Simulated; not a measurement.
# Cd4H8O8As, PBE: a self-consistent calculation at fixed positions

Program: an electronic-structure code (development build), plane waves with its own PAW datasets. The cell is a crystal's, with a point defect. It was generated, and needn't be a real material.

## Input

Lengths are in Å, energies in eV and positions fractional. Keys for the starting density, mixing and convergence are left out.

```yaml
crystal:
  lattice:
    - [2.845085, -5.285626, 1.734446]
    - [5.825364, 0.013985, -0.028431]
    - [-0.219906, -0.008528, 6.970366]
  atoms:
    - { symbol: Cd, position: [0.691966, 0.151662, 0.577778] }
    - { symbol: Cd, position: [0.694987, 0.149317, 0.077346] }
    - { symbol: Cd, position: [0.309607, 0.850768, 0.928269] }
    - { symbol: Cd, position: [0.305408, 0.848985, 0.424372] }
    - { symbol: H, position: [0.323321, 0.355245, 0.914886] }
    - { symbol: H, position: [0.323959, 0.352757, 0.41629] }
    - { symbol: H, position: [0.671899, 0.683785, 0.582865] }
    - { symbol: H, position: [0.673342, 0.678139, 0.082161] }
    - { symbol: H, position: [0.997312, 0.496204, 0.416276] }
    - { symbol: H, position: [0.001196, 0.497914, 0.912917] }
    - { symbol: O, position: [0.000902, 0.112351, 0.245698] }
    - { symbol: O, position: [0.99302, 0.118124, 0.745609] }
    - { symbol: O, position: [0.444376, 0.158811, 0.883622] }
    - { symbol: O, position: [0.437278, 0.159733, 0.387876] }
    - { symbol: O, position: [0.554327, 0.598101, 0.61103] }
    - { symbol: O, position: [0.56234, 0.596089, 0.106879] }
    - { symbol: H, position: [0.999844, 0.661449, 0.124002] }
    - { symbol: H, position: [0.001897, 0.664792, 0.626605] }
    - { symbol: O, position: [0.004693, 0.685709, 0.472138] }
    - { symbol: O, position: [0.999954, 0.68216, 0.970577] }
    - { symbol: As, position: [0.0662, 0.394067, 0.148856] }
kpoints:
  mp_grid: { grid: [4, 4, 3], shift: [0.5, 0.0, 0.0] }
magnetization:
  spin_polarized: false
scf:
  occupations: { method: cold, width: 0.0964 }
  lower_state_search: "off"
hamiltonian:
  pseudopotentials: { kind: paw }
  xc: pbe
basis:
  ecutwfc: 420
```

## Result

- Free energy: -42529.4104 eV per cell, -2025.2100 eV per atom (its zero depends on the PAW datasets)
- Energy extrapolated to zero smearing: -42529.4091 eV per cell
- Valence electrons: 151
- k-points at the start of the run: 24
- Spin: not polarised

Electrons near each atom are the smooth valence density's integral over a sphere (radii in Å: Cd 1.40, H 0.66, O 0.95, As 1.40). The spheres may overlap, only waves up to 11 Å⁻¹ are summed, and the values aren't ionic charges.

| Atom | Electrons |
|---|---|
| Cd 1 | 18.65 |
| Cd 2 | 18.62 |
| Cd 3 | 18.64 |
| Cd 4 | 18.62 |
| H 5 | 0.98 |
| H 6 | 0.99 |
| H 7 | 0.89 |
| H 8 | 1.02 |
| H 9 | 0.72 |
| H 10 | 0.76 |
| O 11 | 5.57 |
| O 12 | 5.45 |
| O 13 | 5.77 |
| O 14 | 5.77 |
| O 15 | 5.73 |
| O 16 | 5.77 |
| H 17 | 1.00 |
| H 18 | 0.80 |
| O 19 | 5.77 |
| O 20 | 5.86 |
| As 21 | 14.71 |

Long-wave Fourier components of the smooth valence density, as its integral over the cell times exp(-iG·r), in electrons:

| h k l | d, Å | Re | Im |
|---|---|---|---|
| 0 0 1 | 6.615 | 8.21 | -10.9 |
| 1 0 0 | 5.290 | -9.14 | -5.13 |
| 0 1 0 | 5.111 | 27.0 | -7.02 |
| 1 1 0 | 5.090 | 23.0 | -1.90 |
| 1 0 1 | 4.963 | 1.94 | -12.0 |
| 0 1 -1 | 4.453 | -0.16 | -11.9 |
| 1 1 1 | 4.297 | -10.1 | 6.82 |
| 1 1 -1 | 3.815 | -4.46 | -11.2 |
| 0 1 1 | 3.731 | -10.2 | 3.02 |
| 1 0 -1 | 3.614 | 10.2 | 6.49 |
| 1 0 2 | 3.312 | 29.8 | -6.31 |
| 0 0 2 | 3.308 | 34.2 | -8.18 |
| 1 -1 1 | 3.107 | 3.88 | 9.65 |
| 2 1 1 | 3.044 | -5.36 | 9.85 |

This state isn't known to be the ground state.
